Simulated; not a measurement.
# Ga2As4, a composed functional: a self-consistent calculation at fixed positions

Program: an electronic-structure code (development build), plane waves with its own PAW datasets. The cell is a known structure type with other elements put in, at an estimated volume. It was generated, and needn't be a real material.

## Input

Lengths are in Å, energies in eV and positions fractional. Keys for the starting density, mixing and convergence are left out.

```yaml
crystal:
  lattice:
    - [3.764991, 0.0, 0.0]
    - [0.0, 3.764991, 0.0]
    - [0.0, 0.0, 7.795352]
  atoms:
    - { symbol: Ga, position: [0.0, 0.5, 0.281] }
    - { symbol: Ga, position: [0.5, 0.0, 0.719] }
    - { symbol: As, position: [0.0, 0.0, 0.0] }
    - { symbol: As, position: [0.5, 0.5, 0.0] }
    - { symbol: As, position: [0.0, 0.5, 0.639] }
    - { symbol: As, position: [0.5, 0.0, 0.361] }
kpoints:
  mp_grid: { grid: [3, 3, 1], shift: [0, 0, 0] }
magnetization:
  spin_polarized: false
scf:
  occupations: { method: methfessel_paxton, width: 0.0783 }
hamiltonian:
  pseudopotentials: { kind: paw }
  xc:
    exchange: pbe
    correlation: pbe
    exx: { coeff: 0.391, omega: 0.236 }
basis:
  ecutwfc: 420
```

## Result

The hybrid ran on the mesh above. Its free energy and density were then corrected to a 5×5×3 mesh, by adding the change that a PBE run showed between the two meshes.

- Free energy: -26996.2313 eV per cell, -4499.3719 eV per atom (its zero depends on the PAW datasets)
- Valence electrons: 86
- k-points at the start of the run: 3
- Spin: not polarised

Electrons near each atom are the smooth valence density's integral over a sphere (radii in Å: Ga 1.40, As 1.40). The spheres may overlap, only waves up to 11 Å⁻¹ are summed, and the values aren't ionic charges.

| Atom | Electrons |
|---|---|
| Ga 1 | 11.91 |
| Ga 2 | 11.91 |
| As 3 | 13.98 |
| As 4 | 13.98 |
| As 5 | 13.83 |
| As 6 | 13.83 |

Long-wave Fourier components of the smooth valence density, as its integral over the cell times exp(-iG·r), in electrons:

| h k l | d, Å | Re | Im |
|---|---|---|---|
| 0 0 1 | 7.795 | 5.25 | 0.00 |
| 0 0 2 | 3.898 | 0.15 | 0.00 |
| 0 1 1 | 3.390 | 0.00 | 2.37 |
| 0 1 -1 | 3.390 | 0.00 | -2.37 |
| 1 0 1 | 3.390 | 0.00 | -2.37 |
| 1 0 -1 | 3.390 | 0.00 | 2.37 |
| 0 1 2 | 2.708 | 0.00 | 11.8 |
| 0 1 -2 | 2.708 | 0.00 | -11.8 |
| 1 0 2 | 2.708 | 0.00 | -11.8 |
| 1 0 -2 | 2.708 | 0.00 | 11.8 |
| 1 1 0 | 2.662 | -16.8 | 0.00 |
| 1 -1 0 | 2.662 | -16.8 | 0.00 |
| 0 0 3 | 2.599 | 42.9 | 0.00 |
| 1 1 1 | 2.519 | 32.0 | 0.00 |

This state isn't known to be the ground state.
